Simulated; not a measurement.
# O3LaBe, LDA with spin-orbit coupling: a self-consistent calculation at fixed positions

Program: an electronic-structure code (development build), plane waves with its own PAW datasets. The cell is a known structure type with other elements put in, at an estimated volume. It was generated, and needn't be a real material.

## Input

Lengths are in Å, energies in eV and positions fractional. Keys for the starting density, mixing and convergence are left out.

```yaml
crystal:
  lattice:
    - [3.824702, 0.0, 0.0]
    - [0.0, 3.824702, 0.0]
    - [0.0, 0.0, 3.824702]
  atoms:
    - { symbol: O, position: [0.5, 0.5, 0.0] }
    - { symbol: O, position: [0.0, 0.5, 0.5] }
    - { symbol: O, position: [0.5, 0.0, 0.5] }
    - { symbol: La, position: [0.0, 0.0, 0.0] }
    - { symbol: Be, position: [0.5, 0.5, 0.5] }
kpoints:
  mp_grid: { grid: [5, 5, 5], shift: [0.0, 0.0, 0.0] }
magnetization:
  noncollinear: true
  spin_orbit: true
scf:
  occupations: { method: fermi_dirac, width: 0.0178 }
hamiltonian:
  pseudopotentials: { kind: paw_fr }
  xc: lda
basis:
  ecutwfc: 420
```

## Result

- Free energy: -7840.2330 eV per cell, -1568.0466 eV per atom (its zero depends on the PAW datasets)
- Energy extrapolated to zero smearing: -7840.2286 eV per cell
- Valence electrons: 31
- k-points at the start of the run: 10
- Spin: spinor wavefunctions, with every site's spin moment under 0.01 μB

Electrons near each atom are the smooth valence density's integral over a sphere (radii in Å: O 0.95, La 1.40, Be 1.31). The spheres may overlap, only waves up to 11 Å⁻¹ are summed, and the values aren't ionic charges.

| Atom | Electrons |
|---|---|
| O 1 | 5.57 |
| O 2 | 5.57 |
| O 3 | 5.57 |
| La 4 | 8.10 |
| Be 5 | 2.58 |

Long-wave Fourier components of the smooth valence density, as its integral over the cell times exp(-iG·r), in electrons:

| h k l | d, Å | Re | Im |
|---|---|---|---|
| 0 0 1 | 3.825 | -0.24 | 0.00 |
| 0 1 0 | 3.825 | -0.24 | 0.00 |
| 1 0 0 | 3.825 | -0.24 | 0.00 |
| 0 1 1 | 2.704 | -0.51 | 0.00 |
| 0 1 -1 | 2.704 | -0.51 | 0.00 |
| 1 0 1 | 2.704 | -0.51 | 0.00 |
| 1 0 -1 | 2.704 | -0.51 | 0.00 |
| 1 1 0 | 2.704 | -0.51 | 0.00 |
| 1 -1 0 | 2.704 | -0.51 | 0.00 |
| 1 1 1 | 2.208 | 12.1 | 0.00 |
| 1 1 -1 | 2.208 | 12.1 | 0.00 |
| 1 -1 1 | 2.208 | 12.1 | 0.00 |
| 1 -1 -1 | 2.208 | 12.1 | 0.00 |
| 0 0 2 | 1.912 | 9.50 | 0.00 |

A later search on this cell and these settings reached a lower state, so the state above isn't the ground state.
